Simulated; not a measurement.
# I3Sc2Rb2, r2SCAN: a self-consistent calculation at fixed positions

Program: an electronic-structure code (development build), plane waves with its own PAW datasets. The cell is a crystal's, with a point defect. It was generated, and needn't be a real material.

## Input

Lengths are in Å, energies in eV and positions fractional. Keys for the starting density, mixing and convergence are left out.

```yaml
crystal:
  lattice:
    - [3.995827, 0.090549, -0.017931]
    - [-1.919496, 3.529471, 0.031271]
    - [-0.07052, 0.1013, 15.666265]
  atoms:
    - { symbol: I, position: [0.323937, 0.659555, 0.081865] }
    - { symbol: I, position: [0.320011, 0.661262, 0.417115] }
    - { symbol: I, position: [0.670319, 0.337583, 0.916986] }
    - { symbol: Sc, position: [0.994744, 0.010481, 0.003611] }
    - { symbol: Sc, position: [0.991929, 0.000814, 0.500318] }
    - { symbol: Rb, position: [0.659187, 0.326059, 0.248036] }
    - { symbol: Rb, position: [0.341107, 0.671264, 0.750822] }
kpoints:
  mp_grid: { grid: [5, 5, 2], shift: [0.0, 0.0, 0.0] }
magnetization:
  spin_polarized: false
scf:
  occupations: { method: gaussian, width: 0.0725 }
  lower_state_search: "off"
hamiltonian:
  pseudopotentials: { kind: paw }
  xc: r2scan
basis:
  ecutwfc: 500
```

## Result

- Free energy: -33423.2922 eV per cell, -4774.7560 eV per atom (its zero depends on the PAW datasets)
- Energy extrapolated to zero smearing: -33423.2859 eV per cell
- Valence electrons: 91
- k-points at the start of the run: 26
- Spin: not polarised

Electrons near each atom are the smooth valence density's integral over a sphere (radii in Å: I 1.40, Sc 1.40, Rb 1.40). The spheres may overlap, only waves up to 11 Å⁻¹ are summed, and the values aren't ionic charges.

| Atom | Electrons |
|---|---|
| I 1 | 15.39 |
| I 2 | 15.32 |
| I 3 | 15.36 |
| Sc 4 | 10.08 |
| Sc 5 | 9.58 |
| Rb 6 | 7.51 |
| Rb 7 | 7.48 |

Long-wave Fourier components of the smooth valence density, as its integral over the cell times exp(-iG·r), in electrons:

| h k l | d, Å | Re | Im |
|---|---|---|---|
| 0 0 1 | 15.665 | 14.6 | -8.37 |
| 0 0 2 | 7.832 | 28.1 | 12.8 |
| 0 0 3 | 5.222 | 0.07 | -14.4 |
| 0 0 4 | 3.916 | 8.15 | 9.88 |
| 0 1 0 | 3.572 | -8.66 | 9.05 |
| 1 0 0 | 3.554 | -6.63 | -9.93 |
| 0 1 1 | 3.492 | 0.61 | -6.09 |
| 0 1 -1 | 3.473 | -10.8 | -11.5 |
| 1 0 -1 | 3.467 | 2.10 | 6.57 |
| 1 0 1 | 3.464 | -11.7 | 10.5 |
| 1 -1 0 | 3.421 | -8.18 | 10.4 |
| 1 -1 -1 | 3.352 | -10.3 | -10.6 |
| 1 -1 1 | 3.332 | 1.59 | -4.81 |
| 0 1 2 | 3.266 | 16.8 | -0.93 |

This state isn't known to be the ground state.
